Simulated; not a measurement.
# Zn12ScCl8TeI3, PBEsol: a self-consistent calculation at fixed positions

Program: an electronic-structure code (development build), plane waves with its own PAW datasets. The cell is a stack of two films. It was generated, and needn't be a real material.

## Input

Lengths are in Å, energies in eV and positions fractional. Keys for the starting density, mixing and convergence are left out.

```yaml
crystal:
  lattice:
    - [6.940069, -0.043368, -0.14467]
    - [1.053633, -6.883375, 0.019356]
    - [-0.270181, -0.076444, 12.967366]
  atoms:
    - { symbol: Zn, position: [0.017217, 0.630729, 0.042396] }
    - { symbol: Zn, position: [0.384557, 0.020345, 0.211286] }
    - { symbol: Zn, position: [0.881103, 0.506523, 0.207789] }
    - { symbol: Zn, position: [0.511092, 0.138218, 0.04037] }
    - { symbol: Sc, position: [0.008809, 0.148009, 0.043832] }
    - { symbol: Zn, position: [0.279743, 0.410102, 0.166492] }
    - { symbol: Zn, position: [0.634613, 0.490098, 0.046934] }
    - { symbol: Zn, position: [0.485636, 0.601383, 0.256655] }
    - { symbol: Zn, position: [0.384943, 0.760805, 0.043117] }
    - { symbol: Zn, position: [0.727068, 0.845107, 0.138227] }
    - { symbol: Zn, position: [0.111418, 0.785981, 0.207204] }
    - { symbol: Zn, position: [0.043957, 0.159572, 0.281576] }
    - { symbol: Zn, position: [0.653605, 0.234798, 0.207977] }
    - { symbol: Cl, position: [0.468812, 0.105614, 0.755264] }
    - { symbol: Cl, position: [0.980159, 0.138717, 0.853406] }
    - { symbol: Cl, position: [0.444628, 0.390313, 0.486495] }
    - { symbol: Cl, position: [0.988176, 0.718827, 0.488882] }
    - { symbol: Cl, position: [0.925615, 0.273722, 0.449419] }
    - { symbol: Cl, position: [0.502685, 0.853626, 0.532654] }
    - { symbol: Te, position: [0.719505, 0.563532, 0.484163] }
    - { symbol: I, position: [0.22496, 0.624702, 0.802327] }
    - { symbol: I, position: [0.455006, 0.301382, 0.905446] }
    - { symbol: I, position: [0.986447, 0.942982, 0.690048] }
    - { symbol: Cl, position: [0.693828, 0.75724, 0.925152] }
    - { symbol: Cl, position: [0.76459, 0.489425, 0.675654] }
kpoints:
  mp_grid: { grid: [3, 3, 2], shift: [0.5, 0.0, 0.5] }
magnetization:
  spin_polarized: false
scf:
  occupations: { method: fermi_dirac, width: 0.022 }
  lower_state_search: "off"
hamiltonian:
  pseudopotentials: { kind: paw }
  xc: pbesol
basis:
  ecutwfc: 420
```

## Result

- Free energy: -79165.7766 eV per cell, -3166.6311 eV per atom (its zero depends on the PAW datasets)
- Energy extrapolated to zero smearing: -79165.7683 eV per cell
- Valence electrons: 278
- k-points at the start of the run: 9
- Spin: not polarised

Electrons near each atom are the smooth valence density's integral over a sphere (radii in Å: Zn 1.40, Sc 1.40, Cl 1.28, Te 1.40, I 1.40). The spheres may overlap, only waves up to 11 Å⁻¹ are summed, and the values aren't ionic charges.

| Atom | Electrons |
|---|---|
| Zn 1 | 11.16 |
| Zn 2 | 11.23 |
| Zn 3 | 11.28 |
| Zn 4 | 11.91 |
| Sc 5 | 9.31 |
| Zn 6 | 11.25 |
| Zn 7 | 11.38 |
| Zn 8 | 11.09 |
| Zn 9 | 11.13 |
| Zn 10 | 11.23 |
| Zn 11 | 11.17 |
| Zn 12 | 11.09 |
| Zn 13 | 11.25 |
| Cl 14 | 6.18 |
| Cl 15 | 6.22 |
| Cl 16 | 6.19 |
| Cl 17 | 6.25 |
| Cl 18 | 6.28 |
| Cl 19 | 6.17 |
| Te 20 | 14.16 |
| I 21 | 15.00 |
| I 22 | 15.45 |
| I 23 | 14.97 |
| Cl 24 | 6.14 |
| Cl 25 | 6.12 |

Long-wave Fourier components of the smooth valence density, as its integral over the cell times exp(-iG·r), in electrons:

| h k l | d, Å | Re | Im |
|---|---|---|---|
| 0 0 1 | 12.958 | 56.1 | -44.8 |
| 0 1 0 | 6.876 | -22.0 | 6.97 |
| 1 0 0 | 6.849 | -9.86 | 6.78 |
| 0 0 2 | 6.479 | -9.69 | -39.9 |
| 1 0 -1 | 6.166 | -27.4 | -24.3 |
| 0 1 1 | 6.105 | -2.07 | 2.87 |
| 0 1 -1 | 6.044 | 8.32 | -17.4 |
| 1 0 1 | 5.950 | -13.6 | -10.0 |
| 1 1 0 | 5.287 | 16.4 | 3.77 |
| 1 1 -1 | 4.937 | 19.7 | 16.2 |
| 1 1 1 | 4.855 | -27.0 | 38.0 |
| 1 0 -2 | 4.811 | -33.6 | 31.1 |
| 0 1 2 | 4.745 | 0.49 | -5.65 |
| 0 1 -2 | 4.687 | -38.6 | 14.4 |

This state isn't known to be the ground state.
